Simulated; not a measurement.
# Mn4Ge4Sm4, PBE: a self-consistent calculation at fixed positions

Program: an electronic-structure code (development build), plane waves with its own PAW datasets. The cell is a known structure type with other elements put in, then strained and with its atoms displaced. It was generated, and needn't be a real material.

## Input

Lengths are in Å, energies in eV and positions fractional. Keys for the starting density, mixing and convergence are left out.

```yaml
crystal:
  lattice:
    - [7.525137, 0.164996, 0.178121]
    - [0.096363, 4.212302, -0.002575]
    - [0.204565, -0.005063, 8.056051]
  atoms:
    - { symbol: Mn, position: [0.049557, 0.288447, 0.493561] }
    - { symbol: Mn, position: [0.443496, 0.743536, 0.982273] }
    - { symbol: Mn, position: [0.541894, 0.225758, 0.00734] }
    - { symbol: Mn, position: [0.947697, 0.757491, 0.498528] }
    - { symbol: Ge, position: [0.738001, 0.221526, 0.725321] }
    - { symbol: Ge, position: [0.764134, 0.761592, 0.22358] }
    - { symbol: Ge, position: [0.238583, 0.252573, 0.773005] }
    - { symbol: Ge, position: [0.257955, 0.729595, 0.272927] }
    - { symbol: Sm, position: [0.555314, 0.232117, 0.352592] }
    - { symbol: Sm, position: [0.950472, 0.767207, 0.851557] }
    - { symbol: Sm, position: [0.053093, 0.229289, 0.133021] }
    - { symbol: Sm, position: [0.463013, 0.762088, 0.621762] }
kpoints:
  mp_grid: { grid: [3, 4, 3], shift: [0.0, 0.5, 0.5] }
magnetization:
  spin_polarized: false
scf:
  occupations: { method: fermi_dirac }
  lower_state_search: "off"
hamiltonian:
  pseudopotentials: { kind: paw }
  xc: pbe
basis:
  ecutwfc: 420
```

## Result

- Free energy: -65734.5886 eV per cell, -5477.8824 eV per atom (its zero depends on the PAW datasets)
- Energy extrapolated to zero smearing: -65733.1534 eV per cell
- Valence electrons: 180
- k-points at the start of the run: 18
- Spin: not polarised

Electrons near each atom are the smooth valence density's integral over a sphere (radii in Å: Mn 1.40, Ge 1.40, Sm 1.40). The spheres may overlap, only waves up to 11 Å⁻¹ are summed, and the values aren't ionic charges.

| Atom | Electrons |
|---|---|
| Mn 1 | 14.59 |
| Mn 2 | 14.53 |
| Mn 3 | 14.55 |
| Mn 4 | 14.63 |
| Ge 5 | 12.93 |
| Ge 6 | 12.96 |
| Ge 7 | 12.89 |
| Ge 8 | 12.88 |
| Sm 9 | 13.89 |
| Sm 10 | 13.85 |
| Sm 11 | 13.80 |
| Sm 12 | 13.82 |

Long-wave Fourier components of the smooth valence density, as its integral over the cell times exp(-iG·r), in electrons:

| h k l | d, Å | Re | Im |
|---|---|---|---|
| 0 0 1 | 8.049 | -0.75 | -0.42 |
| 1 0 0 | 7.512 | 0.14 | 0.24 |
| 1 0 1 | 5.632 | -18.3 | -2.32 |
| 1 0 -1 | 5.362 | -17.9 | -2.10 |
| 0 1 0 | 4.209 | 5.09 | 0.61 |
| 0 0 2 | 4.024 | -1.86 | 1.20 |
| 2 0 0 | 3.756 | 29.0 | -0.51 |
| 1 1 0 | 3.744 | -4.01 | 6.71 |
| 0 1 -1 | 3.734 | -4.93 | -3.81 |
| 0 1 1 | 3.726 | 12.7 | -0.17 |
| 1 0 2 | 3.622 | 0.53 | -2.00 |
| 1 -1 0 | 3.604 | -1.94 | 5.35 |
| 1 0 -2 | 3.477 | -3.93 | -2.22 |
| 2 0 1 | 3.470 | -13.6 | 2.23 |

This state isn't known to be the ground state.
